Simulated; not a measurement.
# Ru2F6Br, PBE: a self-consistent calculation at fixed positions

Program: an electronic-structure code (development build), plane waves with its own PAW datasets. The cell is a crystal's, with a point defect. It was generated, and needn't be a real material.

## Input

Lengths are in Å, energies in eV and positions fractional. Keys for the starting density, mixing and convergence are left out.

```yaml
crystal:
  lattice:
    - [0.014071, -3.191462, 4.633032]
    - [2.603295, -1.839268, -4.620927]
    - [3.526357, 1.799562, 4.612425]
  atoms:
    - { symbol: Ru, position: [0.001311, 0.991666, 0.993226] }
    - { symbol: Ru, position: [0.491778, 0.499874, 0.5089] }
    - { symbol: F, position: [0.398753, 0.893836, 0.754018] }
    - { symbol: F, position: [0.092051, 0.255265, 0.758458] }
    - { symbol: F, position: [0.758306, 0.599655, 0.747503] }
    - { symbol: F, position: [0.595177, 0.090522, 0.249184] }
    - { symbol: F, position: [0.892801, 0.742384, 0.250604] }
    - { symbol: F, position: [0.250999, 0.396621, 0.240408] }
    - { symbol: Br, position: [0.206276, 0.765148, 0.418218] }
kpoints:
  mp_grid: { grid: [4, 4, 4], shift: [0.0, 0.5, 0.5] }
magnetization:
  spin_polarized: false
scf:
  occupations: { method: fermi_dirac }
  lower_state_search: "off"
hamiltonian:
  pseudopotentials: { kind: paw }
  xc: pbe
basis:
  ecutwfc: 420
```

## Result

- Free energy: -19378.8791 eV per cell, -2153.2088 eV per atom (its zero depends on the PAW datasets)
- Energy extrapolated to zero smearing: -19378.6718 eV per cell
- Valence electrons: 81
- k-points at the start of the run: 32
- Spin: not polarised

Electrons near each atom are the smooth valence density's integral over a sphere (radii in Å: Ru 1.40, F 0.96, Br 1.40). The spheres may overlap, only waves up to 11 Å⁻¹ are summed, and the values aren't ionic charges.

| Atom | Electrons |
|---|---|
| Ru 1 | 14.48 |
| Ru 2 | 14.47 |
| F 3 | 6.63 |
| F 4 | 6.60 |
| F 5 | 6.61 |
| F 6 | 6.61 |
| F 7 | 6.61 |
| F 8 | 6.65 |
| Br 9 | 6.05 |

Long-wave Fourier components of the smooth valence density, as its integral over the cell times exp(-iG·r), in electrons:

| h k l | d, Å | Re | Im |
|---|---|---|---|
| 0 0 1 | 5.164 | -3.49 | -0.97 |
| 0 1 0 | 4.675 | 0.09 | 5.72 |
| 1 0 0 | 4.669 | 1.47 | -4.81 |
| 1 -1 1 | 4.623 | 2.74 | 3.21 |
| 1 0 1 | 4.147 | 22.8 | 3.41 |
| 1 -1 0 | 4.122 | 21.1 | -1.33 |
| 0 1 -1 | 4.120 | 23.1 | -2.82 |
| 0 1 1 | 3.048 | 18.4 | -3.06 |
| 1 0 -1 | 3.035 | 18.0 | 1.80 |
| 1 -1 2 | 3.019 | 17.1 | -3.54 |
| 1 1 0 | 2.835 | 4.19 | 0.75 |
| 2 -1 1 | 2.813 | 5.17 | -0.56 |
| 1 -2 1 | 2.807 | 4.73 | -1.56 |
| 1 0 2 | 2.622 | 1.69 | 0.54 |

This state isn't known to be the ground state.
